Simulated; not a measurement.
# Sc2Ca2Na2, a composed functional: a self-consistent calculation at fixed positions

Program: an electronic-structure code (development build), plane waves with its own PAW datasets. The cell is a known structure type with other elements put in, at an estimated volume, with no exact symmetry. It was generated, and needn't be a real material.

## Input

Lengths are in Å, energies in eV and positions fractional. Keys for the starting density, mixing and convergence are left out.

```yaml
crystal:
  lattice:
    - [-0.02435815, 4.31913316, 0.06202463]
    - [4.25470998, -0.02435815, -0.00741423]
    - [2.12879653, 2.03344616, -8.21366286]
  atoms:
    - { symbol: Sc, position: [0.487068, 0.004506, 0.002639] }
    - { symbol: Sc, position: [0.990811, 0.448285, 0.011887] }
    - { symbol: Ca, position: [0.306368, 0.347162, 0.360627] }
    - { symbol: Ca, position: [0.668596, 0.63471, 0.65516] }
    - { symbol: Na, position: [0.120802, 0.15727, 0.74075] }
    - { symbol: Na, position: [0.893801, 0.876541, 0.260352] }
kpoints:
  mp_grid: { grid: [4, 5, 3], shift: [0.0, 0.0, 0.5] }
magnetization:
  spin_polarized: false
scf:
  occupations: { method: fermi_dirac }
  lower_state_search: "off"
hamiltonian:
  pseudopotentials: { kind: paw }
  xc: { exchange: r2scan, correlation: pbe }
basis:
  ecutwfc: 500
```

## Result

- Free energy: -10897.6839 eV per cell, -1816.2806 eV per atom (its zero depends on the PAW datasets)
- Energy extrapolated to zero smearing: -10897.5773 eV per cell
- Valence electrons: 60
- k-points at the start of the run: 31
- Spin: not polarised

Electrons near each atom are the smooth valence density's integral over a sphere (radii in Å: Sc 1.40, Ca 1.40, Na 1.40). The spheres may overlap, only waves up to 11 Å⁻¹ are summed, and the values aren't ionic charges.

| Atom | Electrons |
|---|---|
| Sc 1 | 9.48 |
| Sc 2 | 9.49 |
| Ca 3 | 8.40 |
| Ca 4 | 8.41 |
| Na 5 | 8.55 |
| Na 6 | 8.57 |

Long-wave Fourier components of the smooth valence density, as its integral over the cell times exp(-iG·r), in electrons:

| h k l | d, Å | Re | Im |
|---|---|---|---|
| 0 0 1 | 8.239 | 8.21 | -0.37 |
| 1 0 0 | 4.206 | 5.38 | -1.17 |
| 1 0 1 | 4.148 | 2.40 | -1.28 |
| 0 1 1 | 4.122 | 7.41 | -3.55 |
| 0 0 2 | 4.119 | -2.96 | -0.94 |
| 0 1 0 | 4.116 | 1.20 | -4.26 |
| 1 0 -1 | 3.442 | 2.18 | 2.16 |
| 0 1 2 | 3.369 | 1.39 | -0.97 |
| 0 1 -1 | 3.358 | 1.41 | -0.30 |
| 1 0 2 | 3.349 | 0.46 | -0.58 |
| 1 -1 0 | 3.048 | 11.7 | 1.95 |
| 1 1 1 | 3.014 | 11.9 | -3.13 |
| 1 -1 -1 | 2.879 | -18.3 | -0.11 |
| 1 1 0 | 2.846 | -16.2 | -3.07 |

This state isn't known to be the ground state.
